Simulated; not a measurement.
# YIr2Si2, PBE: a self-consistent calculation at fixed positions

Program: an electronic-structure code (development build), plane waves with its own PAW datasets. The cell is strained, with displaced atoms. It was generated, and needn't be a real material.

## Input

Lengths are in Å, energies in eV and positions fractional. Keys for the starting density, mixing and convergence are left out.

```yaml
crystal:
  lattice:
    - [0.028383, 3.854886, -0.007895]
    - [4.052424, 0.028383, 0.131432]
    - [1.879684, 1.951289, -4.78852]
  atoms:
    - { symbol: "Y", position: [0.991285, 0.043412, 0.976534] }
    - { symbol: Ir, position: [0.781308, 0.24841, 0.498265] }
    - { symbol: Ir, position: [0.251659, 0.783184, 0.458887] }
    - { symbol: Si, position: [0.414348, 0.425206, 0.247313] }
    - { symbol: Si, position: [0.603135, 0.644222, 0.747663] }
kpoints:
  mp_grid: { grid: [5, 5, 4], shift: [0.0, 0.5, 0.0] }
magnetization:
  spin_polarized: false
scf:
  occupations: { method: fermi_dirac }
  lower_state_search: "off"
hamiltonian:
  pseudopotentials: { kind: paw }
  xc: pbe
basis:
  ecutwfc: 420
```

## Result

- Free energy: -28994.6726 eV per cell, -5798.9345 eV per atom (its zero depends on the PAW datasets)
- Energy extrapolated to zero smearing: -28994.6419 eV per cell
- Valence electrons: 53
- k-points at the start of the run: 51
- Spin: not polarised

Electrons near each atom are the smooth valence density's integral over a sphere (radii in Å: Y 1.40, Ir 1.40, Si 1.40). The spheres may overlap, only waves up to 11 Å⁻¹ are summed, and the values aren't ionic charges.

| Atom | Electrons |
|---|---|
| Y 1 | 9.04 |
| Ir 2 | 16.57 |
| Ir 3 | 16.62 |
| Si 4 | 4.77 |
| Si 5 | 4.22 |

Long-wave Fourier components of the smooth valence density, as its integral over the cell times exp(-iG·r), in electrons:

| h k l | d, Å | Re | Im |
|---|---|---|---|
| 0 0 1 | 4.843 | -19.0 | -2.50 |
| 0 1 0 | 3.823 | 6.30 | -1.45 |
| 0 1 1 | 3.649 | 4.64 | -0.36 |
| 1 0 1 | 3.587 | -0.66 | 1.22 |
| 1 0 0 | 3.575 | 5.71 | 0.28 |
| 1 1 1 | 2.811 | -12.0 | 0.43 |
| 1 -1 0 | 2.771 | -11.9 | 1.94 |
| 0 1 -1 | 2.608 | 1.05 | -1.12 |
| 1 0 2 | 2.481 | 10.0 | 2.26 |
| 1 1 0 | 2.477 | 19.9 | -4.15 |
| 1 0 -1 | 2.469 | 5.14 | -0.53 |
| 1 -1 1 | 2.457 | 18.3 | 3.71 |
| 0 1 2 | 2.446 | 2.59 | -0.46 |
| 0 0 2 | 2.421 | 17.1 | 5.10 |

This state isn't known to be the ground state.
